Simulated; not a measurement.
# Zn8, a composed functional: a self-consistent calculation at fixed positions

Program: an electronic-structure code (development build), plane waves with its own PAW datasets. The cell is a known structure type with other elements put in, at an estimated volume, with no exact symmetry. It was generated, and needn't be a real material.

## Input

Lengths are in Å, energies in eV and positions fractional. Keys for the starting density, mixing and convergence are left out.

```yaml
crystal:
  lattice:
    - [5.33516948, 0.00151206, -0.01956867]
    - [-2.66627496, 4.67747008, 0.00906235]
    - [2.64942099, -1.802e-05, 4.93418897]
  atoms:
    - { symbol: Zn, position: [0.046416, 0.335886, 0.266309] }
    - { symbol: Zn, position: [0.03098, 0.831857, 0.219279] }
    - { symbol: Zn, position: [0.526803, 0.317417, 0.183183] }
    - { symbol: Zn, position: [0.572361, 0.827241, 0.223052] }
    - { symbol: Zn, position: [0.535414, 0.17478, 0.690721] }
    - { symbol: Zn, position: [0.436069, 0.650115, 0.787147] }
    - { symbol: Zn, position: [0.965264, 0.170097, 0.766232] }
    - { symbol: Zn, position: [0.94737, 0.657807, 0.710621] }
kpoints:
  mp_grid: { grid: [4, 4, 4], shift: [0.0, 0.0, 0.5] }
magnetization:
  spin_polarized: false
scf:
  occupations: { method: fermi_dirac, width: 0.123 }
  lower_state_search: "off"
hamiltonian:
  pseudopotentials: { kind: paw }
  xc:
    exchange: { pbe: { weight: 1.0, kappa: 0.888, mu: 0.1861 } }
    correlation: pbe
basis:
  ecutwfc: 420
```

## Result

- Free energy: -26439.3960 eV per cell, -3304.9245 eV per atom (its zero depends on the PAW datasets)
- Energy extrapolated to zero smearing: -26439.3394 eV per cell
- Valence electrons: 96
- k-points at the start of the run: 32
- Spin: not polarised

Electrons near each atom are the smooth valence density's integral over a sphere (radii in Å: Zn 1.40). The spheres may overlap, only waves up to 11 Å⁻¹ are summed, and the values aren't ionic charges.

| Atom | Electrons |
|---|---|
| Zn 1 | 11.39 |
| Zn 2 | 11.30 |
| Zn 3 | 11.29 |
| Zn 4 | 11.32 |
| Zn 5 | 11.34 |
| Zn 6 | 11.28 |
| Zn 7 | 11.28 |
| Zn 8 | 11.31 |

Long-wave Fourier components of the smooth valence density, as its integral over the cell times exp(-iG·r), in electrons:

| h k l | d, Å | Re | Im |
|---|---|---|---|
| 0 0 1 | 4.944 | 4.03 | -0.07 |
| 0 1 0 | 4.678 | -1.67 | -1.37 |
| 1 0 0 | 4.208 | 0.79 | 4.87 |
| 1 -1 0 | 4.206 | -0.86 | 2.46 |
| 1 0 1 | 4.187 | -6.84 | -1.37 |
| 1 -1 1 | 4.186 | 4.35 | -2.67 |
| 0 1 -1 | 3.399 | -1.82 | 4.56 |
| 0 1 1 | 3.397 | 0.76 | -0.06 |
| 1 0 -1 | 2.695 | -1.62 | -0.39 |
| 1 -1 -1 | 2.694 | 5.32 | 7.44 |
| 1 0 2 | 2.678 | 0.81 | 3.75 |
| 1 -1 2 | 2.678 | -20.0 | -3.15 |
| 2 -1 1 | 2.667 | 0.40 | 9.68 |
| 1 1 0 | 2.601 | 1.08 | 4.95 |

This state isn't known to be the ground state.
